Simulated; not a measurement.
# Si2S2Hf2, PBE with spin-orbit coupling: a self-consistent calculation at fixed positions

Program: an electronic-structure code (development build), plane waves with its own PAW datasets. The cell matches entry 1538432 of the Crystallography Open Database, at 1.024 times its volume per atom.

## Input

Lengths are in Å, energies in eV and positions fractional. Keys for the starting density, mixing and convergence are left out.

```yaml
crystal:
  lattice:
    - [3.548171, 0.0, 0.0]
    - [0.0, 3.548171, 0.0]
    - [0.0, 0.0, 8.064025]
  atoms:
    - { symbol: Si, position: [0.0, 0.0, 0.0] }
    - { symbol: Si, position: [0.5, 0.5, 0.0] }
    - { symbol: S, position: [0.0, 0.5, 0.615] }
    - { symbol: S, position: [0.5, 0.0, 0.385] }
    - { symbol: Hf, position: [0.0, 0.5, 0.269] }
    - { symbol: Hf, position: [0.5, 0.0, 0.731] }
kpoints:
  mp_grid: { grid: [5, 5, 3], shift: [0.0, 0.0, 0.0] }
magnetization:
  noncollinear: true
  spin_orbit: true
scf:
  occupations: { method: fermi_dirac, width: 0.0632 }
hamiltonian:
  pseudopotentials: { kind: paw_fr }
  xc: pbe
basis:
  ecutwfc: 420
```

## Result

- Free energy: -34562.4729 eV per cell, -5760.4121 eV per atom (its zero depends on the PAW datasets)
- Energy extrapolated to zero smearing: -34562.4581 eV per cell
- Valence electrons: 72
- k-points at the start of the run: 12
- Spin: spinor wavefunctions, with every site's spin moment under 0.01 μB

Electrons near each atom are the smooth valence density's integral over a sphere (radii in Å: Si 1.40, S 1.32, Hf 1.40). The spheres may overlap, only waves up to 11 Å⁻¹ are summed, and the values aren't ionic charges.

| Atom | Electrons |
|---|---|
| Si 1 | 3.64 |
| Si 2 | 3.64 |
| S 3 | 5.48 |
| S 4 | 5.48 |
| Hf 5 | 24.00 |
| Hf 6 | 24.00 |

Long-wave Fourier components of the smooth valence density, as its integral over the cell times exp(-iG·r), in electrons:

| h k l | d, Å | Re | Im |
|---|---|---|---|
| 0 0 1 | 8.064 | -7.02 | 0.00 |
| 0 0 2 | 4.032 | -34.6 | 0.00 |
| 0 1 1 | 3.248 | 0.00 | 32.3 |
| 0 1 -1 | 3.248 | 0.00 | -32.3 |
| 1 0 1 | 3.248 | 0.00 | -32.3 |
| 1 0 -1 | 3.248 | 0.00 | 32.3 |
| 0 0 3 | 2.688 | 14.9 | 0.00 |
| 0 1 2 | 2.664 | 0.00 | -3.30 |
| 0 1 -2 | 2.664 | 0.00 | 3.30 |
| 1 0 2 | 2.664 | 0.00 | 3.30 |
| 1 0 -2 | 2.664 | 0.00 | -3.30 |
| 1 1 0 | 2.509 | -32.9 | 0.00 |
| 1 -1 0 | 2.509 | -32.9 | 0.00 |
| 1 1 1 | 2.396 | 6.76 | 0.00 |

This state isn't known to be the ground state.
